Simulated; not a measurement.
# Bi2Pt2F2, a composed functional: a self-consistent calculation at fixed positions

Program: an electronic-structure code (development build), plane waves with its own PAW datasets. The cell is a known structure type with other elements put in, then strained and with its atoms displaced. It was generated, and needn't be a real material.

## Input

Lengths are in Å, energies in eV and positions fractional. Keys for the starting density, mixing and convergence are left out.

```yaml
crystal:
  lattice:
    - [3.938516, 0.006782, -0.003818]
    - [0.006782, 3.938948, -0.000939]
    - [-0.00634, -0.001559, 6.546148]
  atoms:
    - { symbol: Bi, position: [0.032826, 0.532395, 0.196947] }
    - { symbol: Bi, position: [0.505883, 0.964608, 0.796293] }
    - { symbol: Pt, position: [0.010832, 0.008166, 0.042787] }
    - { symbol: Pt, position: [0.532594, 0.473357, 0.027422] }
    - { symbol: F, position: [0.039499, 0.536554, 0.650954] }
    - { symbol: F, position: [0.451207, 0.965086, 0.367691] }
kpoints:
  mp_grid: { grid: [3, 3, 2], shift: [0, 0, 0] }
magnetization:
  spin_polarized: false
scf:
  occupations: { method: cold, width: 0.073 }
hamiltonian:
  pseudopotentials: { kind: paw }
  xc: { exchange: pbesol, correlation: pbesol, exx: { coeff: 0.147 } }
basis:
  ecutwfc: 420
```

## Result

The hybrid ran on the mesh above. Its free energy and density were then corrected to a 5×5×3 mesh, by adding the change that a PBEsol run showed between the two meshes.

- Free energy: -50941.1580 eV per cell, -8490.1930 eV per atom (its zero depends on the PAW datasets)
- Valence electrons: 80
- k-points at the start of the run: 10
- Spin: not polarised

Electrons near each atom are the smooth valence density's integral over a sphere (radii in Å: Bi 1.40, Pt 1.40, F 0.96). The spheres may overlap, only waves up to 11 Å⁻¹ are summed, and the values aren't ionic charges.

| Atom | Electrons |
|---|---|
| Bi 1 | 14.23 |
| Bi 2 | 13.13 |
| Pt 3 | 18.12 |
| Pt 4 | 18.00 |
| F 5 | 6.63 |
| F 6 | 6.64 |

Long-wave Fourier components of the smooth valence density, as its integral over the cell times exp(-iG·r), in electrons:

| h k l | d, Å | Re | Im |
|---|---|---|---|
| 0 0 1 | 6.546 | 30.5 | -6.33 |
| 0 1 0 | 3.939 | 0.13 | 4.06 |
| 1 0 0 | 3.938 | 0.14 | -3.24 |
| 1 0 -1 | 3.378 | 2.67 | 12.2 |
| 0 1 -1 | 3.376 | -0.18 | -9.36 |
| 0 1 1 | 3.374 | -1.82 | 3.35 |
| 1 0 1 | 3.372 | -1.21 | -5.86 |
| 0 0 2 | 3.273 | 4.95 | -10.3 |
| 1 1 0 | 2.790 | -2.90 | -0.25 |
| 1 -1 0 | 2.780 | -5.19 | -2.34 |
| 1 1 -1 | 2.568 | 20.2 | 4.41 |
| 1 1 1 | 2.565 | 19.2 | -5.46 |
| 1 -1 -1 | 2.560 | 22.3 | 1.48 |
| 1 -1 1 | 2.558 | 17.1 | -6.95 |

This state isn't known to be the ground state.
